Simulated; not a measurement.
# Al2O4Cu2, PBE +U: a self-consistent calculation at fixed positions

Program: an electronic-structure code (development build), plane waves with its own PAW datasets. The cell matches entry 1537362 of the Crystallography Open Database, at 1.018 times its volume per atom.

## Input

Lengths are in Å, energies in eV and positions fractional. Keys for the starting density, mixing and convergence are left out.

```yaml
crystal:
  lattice:
    - [11.86089928, 0.0, 0.0]
    - [5.23140895, 2.79331621, 0.0]
    - [5.23140895, 1.30918498, 2.46751365]
  atoms:
    - { symbol: Al, position: [0.25, 0.5, 0.5] }
    - { symbol: Al, position: [0.75, 0.5, 0.5] }
    - { symbol: O, position: [0.06, 0.12, 0.12] }
    - { symbol: O, position: [0.56, 0.12, 0.12] }
    - { symbol: O, position: [0.44, 0.88, 0.88] }
    - { symbol: O, position: [0.94, 0.88, 0.88] }
    - { symbol: Cu, position: [0.0, 0.0, 0.0] }
    - { symbol: Cu, position: [0.5, 0.0, 0.0] }
kpoints:
  mp_grid: { grid: [4, 7, 7], shift: [0.0, 0.0, 0.0] }
magnetization:
  spin_polarized: true
scf:
  occupations: { method: tetrahedron }
hamiltonian:
  pseudopotentials: { kind: paw }
  xc: pbe
  hubbard:
    projectors: all-electron-ortho-atomic
    sites: [{ species: Cu, l: d, u_eff: 1.63 }]
basis:
  ecutwfc: 420
```

## Result

- Free energy: -16599.4042 eV per cell, -2074.9255 eV per atom (its zero depends on the PAW datasets)
- Valence electrons: 68
- k-points at the start of the run: 60
- Spin: collinear, with every site's spin moment under 0.01 μB

Electrons near each atom are the smooth valence density's integral over a sphere (radii in Å: Al 1.40, O 0.95, Cu 1.40). The spheres may overlap, only waves up to 11 Å⁻¹ are summed, and the values aren't ionic charges.

| Atom | Electrons |
|---|---|
| Al 1 | 4.65 |
| Al 2 | 4.65 |
| O 3 | 5.90 |
| O 4 | 5.90 |
| O 5 | 5.90 |
| O 6 | 5.90 |
| Cu 7 | 18.38 |
| Cu 8 | 18.38 |

Long-wave Fourier components of the smooth valence density, as its integral over the cell times exp(-iG·r), in electrons:

| h k l | d, Å | Re | Im |
|---|---|---|---|
| 2 1 1 | 5.693 | 16.9 | 0.00 |
| 4 2 2 | 2.846 | 26.0 | 0.00 |
| 0 1 0 | 2.467 | 37.4 | 0.00 |
| 0 0 1 | 2.467 | 37.4 | 0.00 |
| 2 0 0 | 2.467 | 37.4 | 0.00 |
| 2 0 1 | 2.394 | 27.0 | 0.00 |
| 2 1 0 | 2.394 | 27.0 | 0.00 |
| 0 1 1 | 2.394 | 27.0 | 0.00 |
| 2 2 1 | 2.153 | 10.7 | 0.00 |
| 2 1 2 | 2.153 | 10.7 | 0.00 |
| 4 1 1 | 2.153 | 10.7 | 0.00 |
| 4 2 1 | 2.014 | 13.1 | 0.00 |
| 4 1 2 | 2.014 | 13.1 | 0.00 |
| 2 2 2 | 2.014 | 13.1 | 0.00 |

This state isn't known to be the ground state.
